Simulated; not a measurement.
# Sc8Si16Rh8, a composed functional: a self-consistent calculation at fixed positions

Program: an electronic-structure code (development build), plane waves with its own PAW datasets. The cell is strained, with displaced atoms. It was generated, and needn't be a real material.

## Input

Lengths are in Å, energies in eV and positions fractional. Keys for the starting density, mixing and convergence are left out.

```yaml
crystal:
  lattice:
    - [6.414233, 0.009131, 0.01002]
    - [0.011682, 8.131433, 0.014738]
    - [0.015156, 0.017424, 9.689939]
  atoms:
    - { symbol: Sc, position: [0.259106, 0.156396, 0.327928] }
    - { symbol: Sc, position: [0.264133, 0.660853, 0.33109] }
    - { symbol: Sc, position: [0.272824, 0.366094, 0.850267] }
    - { symbol: Sc, position: [0.312188, 0.864544, 0.826031] }
    - { symbol: Sc, position: [0.749604, 0.144914, 0.202774] }
    - { symbol: Sc, position: [0.741701, 0.609859, 0.175939] }
    - { symbol: Sc, position: [0.740923, 0.389049, 0.66856] }
    - { symbol: Sc, position: [0.765082, 0.894303, 0.6771] }
    - { symbol: Si, position: [0.29463, 0.13568, 0.041072] }
    - { symbol: Si, position: [0.206228, 0.596594, 0.00079] }
    - { symbol: Si, position: [0.274301, 0.389748, 0.533784] }
    - { symbol: Si, position: [0.23827, 0.863405, 0.549895] }
    - { symbol: Si, position: [0.733329, 0.082542, 0.476088] }
    - { symbol: Si, position: [0.690638, 0.653997, 0.463545] }
    - { symbol: Si, position: [0.740334, 0.35803, 0.983184] }
    - { symbol: Si, position: [0.770971, 0.88725, 0.953694] }
    - { symbol: Rh, position: [0.552792, 0.110628, 0.914444] }
    - { symbol: Rh, position: [0.576038, 0.639137, 0.875969] }
    - { symbol: Rh, position: [0.912271, 0.403664, 0.418788] }
    - { symbol: Rh, position: [0.942093, 0.899182, 0.386845] }
    - { symbol: Rh, position: [0.054655, 0.133846, 0.594486] }
    - { symbol: Rh, position: [0.088682, 0.59748, 0.632399] }
    - { symbol: Rh, position: [0.399944, 0.388009, 0.113709] }
    - { symbol: Rh, position: [0.425132, 0.846797, 0.091414] }
    - { symbol: Si, position: [0.92364, 0.10051, 0.796956] }
    - { symbol: Si, position: [0.940037, 0.626529, 0.864799] }
    - { symbol: Si, position: [0.554159, 0.384075, 0.323615] }
    - { symbol: Si, position: [0.559184, 0.895697, 0.343704] }
    - { symbol: Si, position: [0.483079, 0.129262, 0.661753] }
    - { symbol: Si, position: [0.435456, 0.618979, 0.685586] }
    - { symbol: Si, position: [0.033315, 0.382758, 0.128387] }
    - { symbol: Si, position: [0.050054, 0.910092, 0.165686] }
kpoints:
  mp_grid: { grid: [3, 3, 2], shift: [0.5, 0.0, 0.0] }
magnetization:
  spin_polarized: false
scf:
  occupations: { method: fermi_dirac }
  lower_state_search: "off"
hamiltonian:
  pseudopotentials: { kind: paw }
  xc: { exchange: r2scan, correlation: pbesol }
basis:
  ecutwfc: 500
```

## Result

- Free energy: -78815.4667 eV per cell, -2462.9833 eV per atom (its zero depends on the PAW datasets)
- Energy extrapolated to zero smearing: -78815.3233 eV per cell
- Valence electrons: 288
- k-points at the start of the run: 10
- Spin: not polarised

Electrons near each atom are the smooth valence density's integral over a sphere (radii in Å: Sc 1.40, Si 1.40, Rh 1.40). The spheres may overlap, only waves up to 11 Å⁻¹ are summed, and the values aren't ionic charges.

| Atom | Electrons |
|---|---|
| Sc 1 | 9.58 |
| Sc 2 | 9.52 |
| Sc 3 | 9.75 |
| Sc 4 | 9.81 |
| Sc 5 | 9.69 |
| Sc 6 | 9.60 |
| Sc 7 | 9.62 |
| Sc 8 | 9.94 |
| Si 9 | 4.20 |
| Si 10 | 3.95 |
| Si 11 | 3.64 |
| Si 12 | 3.50 |
| Si 13 | 4.10 |
| Si 14 | 3.46 |
| Si 15 | 3.59 |
| Si 16 | 3.69 |
| Rh 17 | 16.94 |
| Rh 18 | 16.89 |
| Rh 19 | 16.38 |
| Rh 20 | 16.80 |
| Rh 21 | 16.68 |
| Rh 22 | 16.67 |
| Rh 23 | 16.91 |
| Rh 24 | 16.45 |
| Si 25 | 3.89 |
| Si 26 | 3.83 |
| Si 27 | 3.79 |
| Si 28 | 3.71 |
| Si 29 | 3.51 |
| Si 30 | 4.31 |
| Si 31 | 3.72 |
| Si 32 | 3.58 |

Long-wave Fourier components of the smooth valence density, as its integral over the cell times exp(-iG·r), in electrons:

| h k l | d, Å | Re | Im |
|---|---|---|---|
| 0 0 1 | 9.690 | 0.40 | 2.94 |
| 0 1 0 | 8.131 | -3.67 | 0.94 |
| 1 0 0 | 6.414 | -7.41 | -1.30 |
| 0 1 1 | 6.240 | -5.95 | 3.53 |
| 0 1 -1 | 6.218 | 3.62 | 7.33 |
| 1 0 1 | 5.356 | -72.6 | -8.06 |
| 1 0 -1 | 5.341 | -71.1 | -5.49 |
| 1 1 0 | 5.043 | 0.82 | -1.49 |
| 1 -1 0 | 5.029 | -1.80 | 10.7 |
| 0 0 2 | 4.845 | -1.87 | 1.75 |
| 1 1 1 | 4.482 | -7.86 | -3.95 |
| 1 1 -1 | 4.465 | -9.96 | 9.34 |
| 1 -1 1 | 4.464 | -7.84 | -5.54 |
| 1 -1 -1 | 4.463 | 5.50 | 5.48 |

This state isn't known to be the ground state.
